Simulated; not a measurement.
# SmS2Rb, a composed functional: a self-consistent calculation at fixed positions

Program: an electronic-structure code (development build), plane waves with its own PAW datasets. The cell is a known structure type with other elements put in, at an estimated volume. It was generated, and needn't be a real material.

## Input

Lengths are in Å, energies in eV and positions fractional. Keys for the starting density, mixing and convergence are left out.

```yaml
crystal:
  lattice:
    - [2.04447192, 3.54112594, 0.0]
    - [-2.04447192, 3.54112594, 0.0]
    - [-2.04447192, 1.18037231, 7.74322793]
  atoms:
    - { symbol: Sm, position: [0.5, 0.0, 0.5], spin: 5.0 }
    - { symbol: S, position: [0.2305, 0.539, 0.6915] }
    - { symbol: S, position: [0.7695, 0.461, 0.3085] }
    - { symbol: Rb, position: [0.0, 0.0, 0.0] }
kpoints:
  mp_grid: { grid: [5, 5, 3], shift: [0, 0, 0] }
magnetization:
  spin_polarized: true
scf:
  occupations: { method: fermi_dirac, width: 0.0203 }
hamiltonian:
  pseudopotentials: { kind: paw }
  xc:
    exchange: pbe
    correlation: pbe
    exx: { coeff: 0.128, omega: 0.272 }
basis:
  ecutwfc: 420
```

## Result

- Free energy: -13325.7613 eV per cell, -3331.4403 eV per atom (its zero depends on the PAW datasets)
- Energy extrapolated to zero smearing: -13325.7613 eV per cell
- Valence electrons: 37
- k-points at the start of the run: 24
- Spin: collinear
- Total spin moment of the cell: about 5.0 μB

Electrons near each atom are the smooth valence density's integral over a sphere (radii in Å: Sm 1.40, S 1.32, Rb 1.40). The spheres may overlap, only waves up to 11 Å⁻¹ are summed, and the values aren't ionic charges. The spin moments are the program's own, from other spheres that don't overlap.

| Atom | Electrons | Spin moment, μB |
|---|---|---|
| Sm 1 | 13.61 | 5.09 |
| S 2 | 5.40 | -0.07 |
| S 3 | 5.40 | -0.07 |
| Rb 4 | 7.48 | 0.00 |

Long-wave Fourier components of the smooth valence density, as its integral over the cell times exp(-iG·r), in electrons:

| h k l | d, Å | Re | Im |
|---|---|---|---|
| 0 0 1 | 7.743 | -10.4 | 0.00 |
| 0 0 2 | 3.872 | 10.3 | 0.00 |
| 0 1 1 | 3.501 | -3.97 | 0.00 |
| 1 0 0 | 3.501 | -3.97 | 0.00 |
| 1 1 0 | 3.501 | -3.97 | 0.00 |
| 0 1 0 | 3.387 | 8.07 | 0.00 |
| 1 0 -1 | 3.387 | 8.06 | 0.00 |
| 1 1 1 | 3.387 | 8.06 | 0.00 |
| 0 1 2 | 3.023 | 17.7 | 0.00 |
| 1 0 1 | 3.023 | 17.8 | 0.00 |
| 1 1 -1 | 3.023 | 17.8 | 0.00 |
| 0 1 -1 | 2.816 | -1.52 | 0.00 |
| 1 0 -2 | 2.816 | -1.53 | 0.00 |
| 1 1 2 | 2.816 | -1.53 | 0.00 |

This state isn't known to be the ground state. An open f shell has many self-consistent states, and a run often ends in a higher one.
